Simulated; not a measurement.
# KCuF3, r2SCAN0: a self-consistent calculation at fixed positions

Program: an electronic-structure code (development build), plane waves with its own PAW datasets. The cell is a known structure type with other elements put in, at an estimated volume. It was generated, and needn't be a real material.

## Input

Lengths are in Å, energies in eV and positions fractional. Keys for the starting density, mixing and convergence are left out.

```yaml
crystal:
  lattice:
    - [4.084215, 0.0, 0.0]
    - [0.0, 4.084215, 0.0]
    - [0.0, 0.0, 4.084215]
  atoms:
    - { symbol: K, position: [0.0, 0.0, 0.0] }
    - { symbol: Cu, position: [0.5, 0.5, 0.5], spin: 1.0 }
    - { symbol: F, position: [0.5, 0.5, 0.0] }
    - { symbol: F, position: [0.0, 0.5, 0.5] }
    - { symbol: F, position: [0.5, 0.0, 0.5] }
kpoints:
  mp_grid: { grid: [5, 5, 5], shift: [0, 0, 0] }
magnetization:
  spin_polarized: true
scf:
  occupations: { method: fermi_dirac, width: 0.0821 }
hamiltonian:
  pseudopotentials: { kind: paw }
  xc: r2scan0
basis:
  ecutwfc: 500
```

## Result

- Free energy: -10602.9900 eV per cell, -2120.5980 eV per atom (its zero depends on the PAW datasets)
- Energy extrapolated to zero smearing: -10602.9900 eV per cell
- Valence electrons: 49
- k-points at the start of the run: 10
- Spin: collinear
- Total spin moment of the cell: about 1.0 μB

Electrons near each atom are the smooth valence density's integral over a sphere (radii in Å: K 1.40, Cu 1.40, F 0.96). The spheres may overlap, only waves up to 11 Å⁻¹ are summed, and the values aren't ionic charges. The spin moments are the program's own, from other spheres that don't overlap.

| Atom | Electrons | Spin moment, μB |
|---|---|---|
| K 1 | 7.80 | 0.00 |
| Cu 2 | 18.45 | 0.90 |
| F 3 | 6.77 | 0.02 |
| F 4 | 6.77 | 0.02 |
| F 5 | 6.75 | 0.07 |

Long-wave Fourier components of the smooth valence density, as the integral over the cell of the density times exp(-iG·r), in electrons:

| h k l | d, Å | Re | Im |
|---|---|---|---|
| 0 0 1 | 4.084 | -15.8 | 0.00 |
| 0 1 0 | 4.084 | -15.9 | 0.00 |
| 1 0 0 | 4.084 | -15.8 | 0.00 |
| 0 1 1 | 2.888 | 13.6 | 0.00 |
| 0 1 -1 | 2.888 | 13.6 | 0.00 |
| 1 0 1 | 2.888 | 13.5 | 0.00 |
| 1 0 -1 | 2.888 | 13.5 | 0.00 |
| 1 1 0 | 2.888 | 13.6 | 0.00 |
| 1 -1 0 | 2.888 | 13.6 | 0.00 |
| 1 1 1 | 2.358 | 5.26 | 0.00 |
| 1 1 -1 | 2.358 | 5.26 | 0.00 |
| 1 -1 1 | 2.358 | 5.26 | 0.00 |
| 1 -1 -1 | 2.358 | 5.26 | 0.00 |
| 0 0 2 | 2.042 | 26.9 | 0.00 |

This state isn't known to be the ground state.
